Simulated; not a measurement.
# As2H6O6, LDA: a self-consistent calculation at fixed positions

Program: an electronic-structure code (development build), plane waves with its own PAW datasets. The cell is a known structure type with other elements put in, at an estimated volume. It was generated, and needn't be a real material.

## Input

Lengths are in Å, energies in eV and positions fractional. Keys for the starting density, mixing and convergence are left out.

```yaml
crystal:
  lattice:
    - [6.097472, 0.0, 0.0]
    - [-3.048736, 5.280569, 0.0]
    - [0.0, 0.0, 3.469719]
  atoms:
    - { symbol: As, position: [0.33333, 0.66667, 0.25] }
    - { symbol: As, position: [0.66666, 0.33333, 0.75] }
    - { symbol: H, position: [0.29, 0.15, 0.25] }
    - { symbol: H, position: [0.14, 0.29, 0.75] }
    - { symbol: H, position: [0.85, 0.14, 0.25] }
    - { symbol: H, position: [0.71, 0.85, 0.75] }
    - { symbol: H, position: [0.86, 0.71, 0.25] }
    - { symbol: H, position: [0.15, 0.86, 0.75] }
    - { symbol: O, position: [0.3947, 0.3109, 0.25] }
    - { symbol: O, position: [0.0838, 0.3947, 0.75] }
    - { symbol: O, position: [0.6891, 0.0838, 0.25] }
    - { symbol: O, position: [0.6053, 0.6891, 0.75] }
    - { symbol: O, position: [0.9162, 0.6053, 0.25] }
    - { symbol: O, position: [0.3109, 0.9162, 0.75] }
kpoints:
  mp_grid: { grid: [4, 4, 5], shift: [0.0, 0.0, 0.5] }
magnetization:
  spin_polarized: false
scf:
  occupations: { method: gaussian, width: 0.0193 }
  lower_state_search: "off"
hamiltonian:
  pseudopotentials: { kind: paw }
  xc: lda
basis:
  ecutwfc: 420
```

## Result

- Free energy: -12965.8442 eV per cell, -926.1317 eV per atom (its zero depends on the PAW datasets)
- Energy extrapolated to zero smearing: -12965.8442 eV per cell
- Valence electrons: 72
- k-points at the start of the run: 12
- Spin: not polarised

Electrons near each atom are the smooth valence density's integral over a sphere (radii in Å: As 1.40, H 0.66, O 0.95). The spheres may overlap, only waves up to 11 Å⁻¹ are summed, and the values aren't ionic charges.

| Atom | Electrons |
|---|---|
| As 1 | 13.45 |
| As 2 | 13.45 |
| H 3 | 1.37 |
| H 4 | 1.37 |
| H 5 | 1.37 |
| H 6 | 1.37 |
| H 7 | 1.37 |
| H 8 | 1.37 |
| O 9 | 5.87 |
| O 10 | 5.87 |
| O 11 | 5.87 |
| O 12 | 5.87 |
| O 13 | 5.87 |
| O 14 | 5.87 |

Long-wave Fourier components of the smooth valence density, as the integral over the cell of the density times exp(-iG·r), in electrons:

| h k l | d, Å | Re | Im |
|---|---|---|---|
| 0 1 0 | 5.281 | -14.6 | 0.00 |
| 1 0 0 | 5.281 | -14.6 | 0.00 |
| 1 -1 0 | 5.281 | -14.6 | 0.00 |
| 1 1 0 | 3.049 | 8.70 | 0.00 |
| 1 -2 0 | 3.049 | 8.70 | 0.00 |
| 2 -1 0 | 3.049 | 8.70 | 0.00 |
| 0 1 1 | 2.900 | 8.86 | 0.00 |
| 0 1 -1 | 2.900 | -8.86 | 0.00 |
| 1 0 1 | 2.900 | -8.86 | 0.00 |
| 1 0 -1 | 2.900 | 8.86 | 0.00 |
| 1 -1 1 | 2.900 | 8.86 | 0.00 |
| 1 -1 -1 | 2.900 | -8.86 | 0.00 |
| 0 2 0 | 2.640 | -10.3 | 0.00 |
| 2 0 0 | 2.640 | -10.3 | 0.00 |

This state isn't known to be the ground state.
